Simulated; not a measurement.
# Te4Sr4Na4, r2SCAN: a self-consistent calculation at fixed positions

Program: an electronic-structure code (development build), plane waves with its own PAW datasets. The cell is a known structure type with other elements put in, at an estimated volume. It was generated, and needn't be a real material.

## Input

Lengths are in Å, energies in eV and positions fractional. Keys for the starting density, mixing and convergence are left out.

```yaml
crystal:
  lattice:
    - [8.332522, 0.0, 0.0]
    - [0.0, 5.02044, 0.0]
    - [0.0, 0.0, 9.060065]
  atoms:
    - { symbol: Te, position: [0.2886, 0.25, 0.8934] }
    - { symbol: Te, position: [0.2114, 0.75, 0.3934] }
    - { symbol: Te, position: [0.7886, 0.25, 0.6066] }
    - { symbol: Te, position: [0.7114, 0.75, 0.1066] }
    - { symbol: Sr, position: [0.0133, 0.25, 0.1847] }
    - { symbol: Sr, position: [0.4867, 0.75, 0.6847] }
    - { symbol: Sr, position: [0.5133, 0.25, 0.3153] }
    - { symbol: Sr, position: [0.9867, 0.75, 0.8153] }
    - { symbol: Na, position: [0.147, 0.25, 0.5751] }
    - { symbol: Na, position: [0.353, 0.75, 0.0751] }
    - { symbol: Na, position: [0.647, 0.25, 0.9249] }
    - { symbol: Na, position: [0.853, 0.75, 0.4249] }
kpoints:
  mp_grid: { grid: [2, 4, 2], shift: [0.5, 0.0, 0.0] }
magnetization:
  spin_polarized: false
scf:
  occupations: { method: cold, width: 0.251 }
  lower_state_search: "off"
hamiltonian:
  pseudopotentials: { kind: paw }
  xc: r2scan
basis:
  ecutwfc: 500
```

## Result

- Free energy: -48165.7114 eV per cell, -4013.8093 eV per atom (its zero depends on the PAW datasets)
- Energy extrapolated to zero smearing: -48165.6758 eV per cell
- Valence electrons: 140
- k-points at the start of the run: 6
- Spin: not polarised

Electrons near each atom are the smooth valence density's integral over a sphere (radii in Å: Te 1.40, Sr 1.40, Na 1.40). The spheres may overlap, only waves up to 11 Å⁻¹ are summed, and the values aren't ionic charges.

| Atom | Electrons |
|---|---|
| Te 1 | 14.17 |
| Te 2 | 14.17 |
| Te 3 | 14.17 |
| Te 4 | 14.17 |
| Sr 5 | 8.01 |
| Sr 6 | 8.01 |
| Sr 7 | 8.01 |
| Sr 8 | 8.01 |
| Na 9 | 8.35 |
| Na 10 | 8.35 |
| Na 11 | 8.35 |
| Na 12 | 8.35 |

Long-wave Fourier components of the smooth valence density, as its integral over the cell times exp(-iG·r), in electrons:

| h k l | d, Å | Re | Im |
|---|---|---|---|
| 1 0 1 | 6.133 | -15.3 | 0.00 |
| 1 0 -1 | 6.133 | -15.3 | 0.00 |
| 0 0 2 | 4.530 | 11.3 | 0.00 |
| 0 1 1 | 4.391 | 20.4 | 0.00 |
| 0 1 -1 | 4.391 | -20.4 | 0.00 |
| 2 0 0 | 4.166 | -25.7 | 0.00 |
| 1 0 2 | 3.980 | 23.5 | 0.00 |
| 1 0 -2 | 3.980 | -23.5 | 0.00 |
| 1 1 1 | 3.885 | -14.9 | 0.00 |
| 1 1 -1 | 3.885 | -14.9 | 0.00 |
| 1 -1 1 | 3.885 | 14.9 | 0.00 |
| 1 -1 -1 | 3.885 | 14.9 | 0.00 |
| 2 0 1 | 3.785 | -4.13 | 0.00 |
| 2 0 -1 | 3.785 | 4.13 | 0.00 |

This state isn't known to be the ground state.
